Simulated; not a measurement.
# CoAlF5, a composed functional: a self-consistent calculation at fixed positions

Program: an electronic-structure code (development build), plane waves with its own PAW datasets. The cell is a known structure type with other elements put in, at an estimated volume. It was generated, and needn't be a real material.

## Input

Lengths are in Å, energies in eV and positions fractional. Keys for the starting density, mixing and convergence are left out.

```yaml
crystal:
  lattice:
    - [0.0, 0.0, 3.5242347]
    - [3.6798201, -3.07258503, 1.76211735]
    - [3.6798201, 3.07258503, -1.76211735]
  atoms:
    - { symbol: Co, position: [0.0, 0.0, 0.0] }
    - { symbol: Al, position: [0.0, 0.5, 0.5] }
    - { symbol: F, position: [0.0, 0.742, 0.742] }
    - { symbol: F, position: [0.0, 0.258, 0.258] }
    - { symbol: F, position: [0.5, 0.5, 0.5] }
    - { symbol: F, position: [0.709, 0.791, 0.209] }
    - { symbol: F, position: [0.291, 0.209, 0.791] }
kpoints:
  mp_grid: { grid: [6, 4, 4], shift: [0.5, 0.0, 0.0] }
magnetization:
  spin_polarized: false
scf:
  occupations: { method: fermi_dirac }
  lower_state_search: "off"
hamiltonian:
  pseudopotentials: { kind: paw }
  xc: { exchange: rpbe, correlation: vwn5 }
basis:
  ecutwfc: 420
```

## Result

- Free energy: -9817.9568 eV per cell, -1402.5653 eV per atom (its zero depends on the PAW datasets)
- Energy extrapolated to zero smearing: -9817.8882 eV per cell
- Valence electrons: 55
- k-points at the start of the run: 30
- Spin: not polarised

Electrons near each atom are the smooth valence density's integral over a sphere (radii in Å: Co 1.39, Al 1.40, F 0.96). The spheres may overlap, only waves up to 11 Å⁻¹ are summed, and the values aren't ionic charges.

| Atom | Electrons |
|---|---|
| Co 1 | 16.44 |
| Al 2 | 5.09 |
| F 3 | 6.82 |
| F 4 | 6.82 |
| F 5 | 6.89 |
| F 6 | 6.80 |
| F 7 | 6.80 |

Long-wave Fourier components of the smooth valence density, as its integral over the cell times exp(-iG·r), in electrons:

| h k l | d, Å | Re | Im |
|---|---|---|---|
| 0 0 1 | 4.717 | 9.51 | 0.00 |
| 0 1 0 | 4.717 | 9.51 | 0.00 |
| 0 1 1 | 3.680 | 20.2 | 0.00 |
| 1 0 -1 | 3.179 | 6.09 | 0.00 |
| 1 1 0 | 3.179 | 6.09 | 0.00 |
| 0 1 -1 | 3.073 | 20.0 | 0.00 |
| 1 0 0 | 3.057 | 15.7 | 0.00 |
| 1 1 -1 | 3.057 | 15.7 | 0.00 |
| 0 0 2 | 2.358 | -1.87 | 0.00 |
| 0 2 0 | 2.358 | -1.87 | 0.00 |
| 1 0 -2 | 2.352 | -5.46 | 0.00 |
| 1 1 1 | 2.352 | -5.46 | 0.00 |
| 1 2 0 | 2.352 | -5.46 | 0.00 |
| 1 -1 -1 | 2.352 | -5.46 | 0.00 |

This state isn't known to be the ground state.
